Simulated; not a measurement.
# Ga4V4Zr4, PBE: a self-consistent calculation at fixed positions

Program: an electronic-structure code (development build), plane waves with its own PAW datasets. The cell is a known structure type with other elements put in, then strained and with its atoms displaced. It was generated, and needn't be a real material.

## Input

Lengths are in Å, energies in eV and positions fractional. Keys for the starting density, mixing and convergence are left out.

```yaml
crystal:
  lattice:
    - [6.654303, -0.000959, 0.048121]
    - [-0.000514, 3.506094, 0.062875]
    - [0.05764, 0.140536, 7.918377]
  atoms:
    - { symbol: Ga, position: [0.771499, 0.252027, 0.606048] }
    - { symbol: Ga, position: [0.737938, 0.772749, 0.135765] }
    - { symbol: Ga, position: [0.301974, 0.201516, 0.886095] }
    - { symbol: Ga, position: [0.246912, 0.728927, 0.380149] }
    - { symbol: V, position: [0.126126, 0.268011, 0.530278] }
    - { symbol: V, position: [0.372227, 0.701084, 0.059079] }
    - { symbol: V, position: [0.615356, 0.304289, 0.952076] }
    - { symbol: V, position: [0.869391, 0.780199, 0.432039] }
    - { symbol: Zr, position: [0.050193, 0.265481, 0.152673] }
    - { symbol: Zr, position: [0.444428, 0.755117, 0.661838] }
    - { symbol: Zr, position: [0.522223, 0.233704, 0.314329] }
    - { symbol: Zr, position: [0.985406, 0.76093, 0.823486] }
kpoints:
  mp_grid: { grid: [3, 5, 3], shift: [0.5, 0.0, 0.5] }
magnetization:
  spin_polarized: false
scf:
  occupations: { method: fermi_dirac }
  lower_state_search: "off"
hamiltonian:
  pseudopotentials: { kind: paw }
  xc: pbe
basis:
  ecutwfc: 420
```

## Result

- Free energy: -43516.3186 eV per cell, -3626.3599 eV per atom (its zero depends on the PAW datasets)
- Energy extrapolated to zero smearing: -43516.1088 eV per cell
- Valence electrons: 152
- k-points at the start of the run: 23
- Spin: not polarised

Electrons near each atom are the smooth valence density's integral over a sphere (radii in Å: Ga 1.40, V 1.40, Zr 1.40). The spheres may overlap, only waves up to 11 Å⁻¹ are summed, and the values aren't ionic charges.

| Atom | Electrons |
|---|---|
| Ga 1 | 12.75 |
| Ga 2 | 12.80 |
| Ga 3 | 13.14 |
| Ga 4 | 13.11 |
| V 5 | 12.72 |
| V 6 | 12.86 |
| V 7 | 12.65 |
| V 8 | 12.58 |
| Zr 9 | 10.22 |
| Zr 10 | 10.20 |
| Zr 11 | 10.37 |
| Zr 12 | 10.07 |

Long-wave Fourier components of the smooth valence density, as its integral over the cell times exp(-iG·r), in electrons:

| h k l | d, Å | Re | Im |
|---|---|---|---|
| 0 0 1 | 7.914 | -0.26 | -5.46 |
| 1 0 0 | 6.654 | -3.46 | -4.27 |
| 1 0 1 | 5.130 | -15.4 | -1.58 |
| 1 0 -1 | 5.057 | -18.2 | -1.18 |
| 0 0 2 | 3.957 | 18.3 | 0.54 |
| 0 1 0 | 3.504 | -1.55 | 0.26 |
| 1 0 2 | 3.423 | 18.4 | -2.37 |
| 1 0 -2 | 3.380 | -16.4 | -1.17 |
| 2 0 0 | 3.327 | -12.5 | 6.43 |
| 0 1 1 | 3.248 | 11.3 | 0.24 |
| 0 1 -1 | 3.163 | -16.0 | -2.43 |
| 1 -1 0 | 3.102 | 2.05 | 0.13 |
| 1 1 0 | 3.100 | 2.78 | 3.66 |
| 2 0 1 | 3.083 | -0.34 | 2.58 |

This state isn't known to be the ground state.
